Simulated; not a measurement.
# Au3K2, PBE with spin-orbit coupling: a self-consistent calculation at fixed positions

Program: an electronic-structure code (development build), plane waves with its own PAW datasets. The cell matches entry 7209415 of the Crystallography Open Database, at 1.037 times its volume per atom.

## Input

Lengths are in Å, energies in eV and positions fractional. Keys for the starting density, mixing and convergence are left out.

```yaml
crystal:
  lattice:
    - [-2.46695141, 2.80620151, 5.06243731]
    - [2.46695141, -2.80620151, 5.06243731]
    - [2.46695141, 2.80620151, -5.06243731]
  atoms:
    - { symbol: Au, position: [0.0, 0.0, 0.0] }
    - { symbol: Au, position: [0.2536, 0.5, 0.7536] }
    - { symbol: Au, position: [0.7464, 0.5, 0.2464] }
    - { symbol: K, position: [0.697, 0.197, 0.5] }
    - { symbol: K, position: [0.303, 0.803, 0.5] }
kpoints:
  mp_grid: { grid: [4, 4, 5], shift: [0.5, 0.5, 0.0] }
magnetization:
  noncollinear: true
  spin_orbit: true
scf:
  occupations: { method: fermi_dirac }
hamiltonian:
  pseudopotentials: { kind: paw_fr }
  xc: pbe
basis:
  ecutwfc: 420
```

## Result

- Free energy: -42637.6638 eV per cell, -8527.5328 eV per atom (its zero depends on the PAW datasets)
- Energy extrapolated to zero smearing: -42637.6467 eV per cell
- Valence electrons: 75
- k-points at the start of the run: 40
- Spin: spinor wavefunctions, with every site's spin moment under 0.01 μB

Electrons near each atom are the smooth valence density's integral over a sphere (radii in Å: Au 1.40, K 1.40). The spheres may overlap, only waves up to 11 Å⁻¹ are summed, and the values aren't ionic charges.

| Atom | Electrons |
|---|---|
| Au 1 | 17.77 |
| Au 2 | 17.79 |
| Au 3 | 17.79 |
| K 4 | 7.85 |
| K 5 | 7.85 |

Long-wave Fourier components of the smooth valence density, as its integral over the cell times exp(-iG·r), in electrons:

| h k l | d, Å | Re | Im |
|---|---|---|---|
| 1 1 -1 | 5.062 | 36.9 | 0.00 |
| 0 1 -1 | 4.909 | 10.5 | 0.00 |
| 1 0 0 | 4.909 | 10.5 | 0.00 |
| 1 0 -1 | 4.435 | -10.8 | 0.00 |
| 0 1 0 | 4.435 | -10.8 | 0.00 |
| 0 0 1 | 3.706 | 2.50 | 0.00 |
| 1 -1 0 | 3.706 | 2.50 | 0.00 |
| 1 1 0 | 2.990 | 20.2 | 0.00 |
| 1 1 -2 | 2.990 | 20.2 | 0.00 |
| 2 0 -1 | 2.990 | 20.2 | 0.00 |
| 0 2 -1 | 2.990 | 20.2 | 0.00 |
| 1 2 -2 | 2.892 | 18.9 | 0.00 |
| 2 1 -1 | 2.892 | 18.9 | 0.00 |
| 1 -1 1 | 2.806 | -1.42 | 0.00 |

This state isn't known to be the ground state.
